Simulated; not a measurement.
# Ru6Pb6Ca3, PBE: a self-consistent calculation at fixed positions

Program: an electronic-structure code (development build), plane waves with its own PAW datasets. The cell is a known structure type with other elements put in, then strained and with its atoms displaced. It was generated, and needn't be a real material.

## Input

Lengths are in Å, energies in eV and positions fractional. Keys for the starting density, mixing and convergence are left out.

```yaml
crystal:
  lattice:
    - [7.156233, 0.256483, 0.025717]
    - [-3.355996, 6.238449, -0.160901]
    - [0.027355, -0.181832, 7.851622]
  atoms:
    - { symbol: Ru, position: [0.142201, 0.965639, 0.143411] }
    - { symbol: Ru, position: [0.986342, 0.131316, 0.847605] }
    - { symbol: Ru, position: [0.815633, 0.840609, 0.530217] }
    - { symbol: Ru, position: [0.538926, 0.972185, 0.68008] }
    - { symbol: Ru, position: [0.99289, 0.505986, 0.351393] }
    - { symbol: Ru, position: [0.47806, 0.47348, 0.012228] }
    - { symbol: Pb, position: [0.274627, 0.921892, 0.457217] }
    - { symbol: Pb, position: [0.112434, 0.333731, 0.09099] }
    - { symbol: Pb, position: [0.64385, 0.764626, 0.829392] }
    - { symbol: Pb, position: [0.869034, 0.202916, 0.561803] }
    - { symbol: Pb, position: [0.318178, 0.100774, 0.827727] }
    - { symbol: Pb, position: [0.757733, 0.633806, 0.214617] }
    - { symbol: Ca, position: [0.620803, 0.995966, 0.196669] }
    - { symbol: Ca, position: [0.995382, 0.635962, 0.873361] }
    - { symbol: Ca, position: [0.365337, 0.359335, 0.535534] }
kpoints:
  mp_grid: { grid: [3, 3, 3], shift: [0.0, 0.0, 0.0] }
magnetization:
  spin_polarized: false
scf:
  occupations: { method: fermi_dirac }
  lower_state_search: "off"
hamiltonian:
  pseudopotentials: { kind: paw }
  xc: pbe
basis:
  ecutwfc: 420
```

## Result

- Free energy: -112148.7791 eV per cell, -7476.5853 eV per atom (its zero depends on the PAW datasets)
- Energy extrapolated to zero smearing: -112148.5734 eV per cell
- Valence electrons: 210
- k-points at the start of the run: 14
- Spin: not polarised

Electrons near each atom are the smooth valence density's integral over a sphere (radii in Å: Ru 1.40, Pb 1.40, Ca 1.40). The spheres may overlap, only waves up to 11 Å⁻¹ are summed, and the values aren't ionic charges.

| Atom | Electrons |
|---|---|
| Ru 1 | 15.02 |
| Ru 2 | 15.58 |
| Ru 3 | 15.18 |
| Ru 4 | 15.78 |
| Ru 5 | 15.13 |
| Ru 6 | 15.51 |
| Pb 7 | 12.30 |
| Pb 8 | 12.59 |
| Pb 9 | 12.67 |
| Pb 10 | 12.58 |
| Pb 11 | 12.50 |
| Pb 12 | 12.45 |
| Ca 13 | 8.39 |
| Ca 14 | 8.46 |
| Ca 15 | 8.42 |

Long-wave Fourier components of the smooth valence density, as its integral over the cell times exp(-iG·r), in electrons:

| h k l | d, Å | Re | Im |
|---|---|---|---|
| 0 0 1 | 7.845 | 4.86 | 8.06 |
| 1 0 0 | 6.423 | 15.5 | 4.70 |
| 0 1 0 | 6.349 | 25.3 | 2.91 |
| 1 -1 0 | 6.045 | 21.5 | 4.68 |
| 0 1 -1 | 5.052 | -22.6 | -35.2 |
| 1 0 -1 | 5.007 | 2.71 | 3.18 |
| 1 0 1 | 4.934 | -8.59 | -32.7 |
| 1 -1 1 | 4.860 | 9.18 | 4.38 |
| 0 1 1 | 4.826 | -6.56 | 19.5 |
| 1 -1 -1 | 4.720 | 46.8 | -8.24 |
| 0 0 2 | 3.922 | 5.46 | -3.40 |
| 1 1 0 | 3.760 | -31.4 | -16.6 |
| 2 -1 0 | 3.571 | -35.8 | 7.58 |
| 1 -2 0 | 3.533 | -30.2 | -3.47 |

This state isn't known to be the ground state.
